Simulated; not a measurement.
# CdPd, PBE: a self-consistent calculation at fixed positions

Program: an electronic-structure code (development build), plane waves with its own PAW datasets. The cell is a known structure type with other elements put in, then strained and with its atoms displaced. It was generated, and needn't be a real material.

## Input

Lengths are in Å, energies in eV and positions fractional. Keys for the starting density, mixing and convergence are left out.

```yaml
crystal:
  lattice:
    - [-0.00301, 2.886629, 2.995091]
    - [2.974035, -0.039642, 3.031723]
    - [2.997925, 2.947151, -0.063532]
  atoms:
    - { symbol: Cd, position: [0.956721, 0.056804, 0.011095] }
    - { symbol: Pd, position: [0.214781, 0.248732, 0.278159] }
kpoints:
  mp_grid: { grid: [5, 5, 5], shift: [0.5, 0.5, 0.5] }
magnetization:
  spin_polarized: false
scf:
  occupations: { method: fermi_dirac }
  lower_state_search: "off"
hamiltonian:
  pseudopotentials: { kind: paw }
  xc: pbe
basis:
  ecutwfc: 420
```

## Result

- Free energy: -15226.2362 eV per cell, -7613.1181 eV per atom (its zero depends on the PAW datasets)
- Energy extrapolated to zero smearing: -15226.2247 eV per cell
- Valence electrons: 38
- k-points at the start of the run: 63
- Spin: not polarised

Electrons near each atom are the smooth valence density's integral over a sphere (radii in Å: Cd 1.40, Pd 1.40). The spheres may overlap, only waves up to 11 Å⁻¹ are summed, and the values aren't ionic charges.

| Atom | Electrons |
|---|---|
| Cd 1 | 18.87 |
| Pd 2 | 17.28 |

Long-wave Fourier components of the smooth valence density, as its integral over the cell times exp(-iG·r), in electrons:

| h k l | d, Å | Re | Im |
|---|---|---|---|
| 0 0 1 | 3.508 | 12.4 | -13.8 |
| 0 1 0 | 3.471 | 13.8 | -18.0 |
| 1 0 0 | 3.414 | 16.8 | -8.57 |
| 1 1 1 | 3.410 | 13.6 | 10.5 |
| 1 1 0 | 3.044 | 2.02 | -3.85 |
| 0 1 1 | 2.987 | 0.72 | -3.62 |
| 1 0 1 | 2.935 | 1.51 | 2.15 |
| 0 1 -1 | 2.149 | 17.8 | -1.34 |
| 1 0 -1 | 2.141 | 17.0 | 6.55 |
| 1 2 1 | 2.123 | 16.8 | -4.38 |
| 1 1 2 | 2.101 | 17.5 | -3.18 |
| 1 -1 0 | 2.087 | 15.6 | 7.42 |
| 2 1 1 | 2.079 | 17.2 | 3.27 |
| 1 1 -1 | 1.849 | 10.9 | -6.16 |

This state isn't known to be the ground state.
